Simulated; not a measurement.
# Ba2Zn2P2F2, a composed functional: a self-consistent calculation at fixed positions

Program: an electronic-structure code (development build), plane waves with its own PAW datasets. The cell is strained, with displaced atoms. It was generated, and needn't be a real material.

## Input

Lengths are in Å, energies in eV and positions fractional. Keys for the starting density, mixing and convergence are left out.

```yaml
crystal:
  lattice:
    - [4.171655, 0.022663, 0.032119]
    - [0.022663, 4.217353, 0.019667]
    - [0.073084, 0.044751, 9.492208]
  atoms:
    - { symbol: Ba, position: [0.251003, 0.272705, 0.353382] }
    - { symbol: Ba, position: [0.685807, 0.792127, 0.646445] }
    - { symbol: Zn, position: [0.288914, 0.770378, 0.993532] }
    - { symbol: Zn, position: [0.770159, 0.274397, 0.976181] }
    - { symbol: P, position: [0.778651, 0.733301, 0.113127] }
    - { symbol: P, position: [0.251492, 0.336367, 0.839302] }
    - { symbol: F, position: [0.283704, 0.794315, 0.485176] }
    - { symbol: F, position: [0.653341, 0.288764, 0.524041] }
kpoints:
  mp_grid: { grid: [4, 4, 2], shift: [0.5, 0.0, 0.0] }
magnetization:
  spin_polarized: false
scf:
  occupations: { method: fermi_dirac }
  lower_state_search: "off"
hamiltonian:
  pseudopotentials: { kind: paw }
  xc: { exchange: { b88: 0.87, pbe: 0.13 }, correlation: lyp }
basis:
  ecutwfc: 420
```

## Result

- Free energy: -21733.0678 eV per cell, -2716.6335 eV per atom (its zero depends on the PAW datasets)
- Energy extrapolated to zero smearing: -21733.0677 eV per cell
- Valence electrons: 68
- k-points at the start of the run: 16
- Spin: not polarised

Electrons near each atom are the smooth valence density's integral over a sphere (radii in Å: Ba 1.40, Zn 1.40, P 1.39, F 0.96). The spheres may overlap, only waves up to 11 Å⁻¹ are summed, and the values aren't ionic charges.

| Atom | Electrons |
|---|---|
| Ba 1 | 7.43 |
| Ba 2 | 7.50 |
| Zn 3 | 11.45 |
| Zn 4 | 11.42 |
| P 5 | 4.63 |
| P 6 | 4.58 |
| F 7 | 6.78 |
| F 8 | 6.78 |

Long-wave Fourier components of the smooth valence density, as its integral over the cell times exp(-iG·r), in electrons:

| h k l | d, Å | Re | Im |
|---|---|---|---|
| 0 0 1 | 9.491 | 4.60 | 3.51 |
| 0 0 2 | 4.745 | 27.8 | 2.72 |
| 0 1 0 | 4.217 | -1.36 | 0.31 |
| 1 0 0 | 4.171 | -7.70 | -1.23 |
| 0 1 1 | 3.867 | -3.15 | 1.04 |
| 0 1 -1 | 3.841 | -0.48 | 1.05 |
| 1 0 1 | 3.840 | -0.45 | -0.30 |
| 1 0 -1 | 3.797 | 10.8 | 4.11 |
| 0 1 2 | 3.167 | 10.4 | -0.28 |
| 0 0 3 | 3.164 | 9.76 | 4.27 |
| 1 0 2 | 3.157 | 6.61 | 2.02 |
| 0 1 -2 | 3.138 | -9.43 | 3.35 |
| 1 0 -2 | 3.109 | -16.0 | -1.83 |
| 1 1 0 | 2.982 | 15.7 | -4.87 |

This state isn't known to be the ground state.
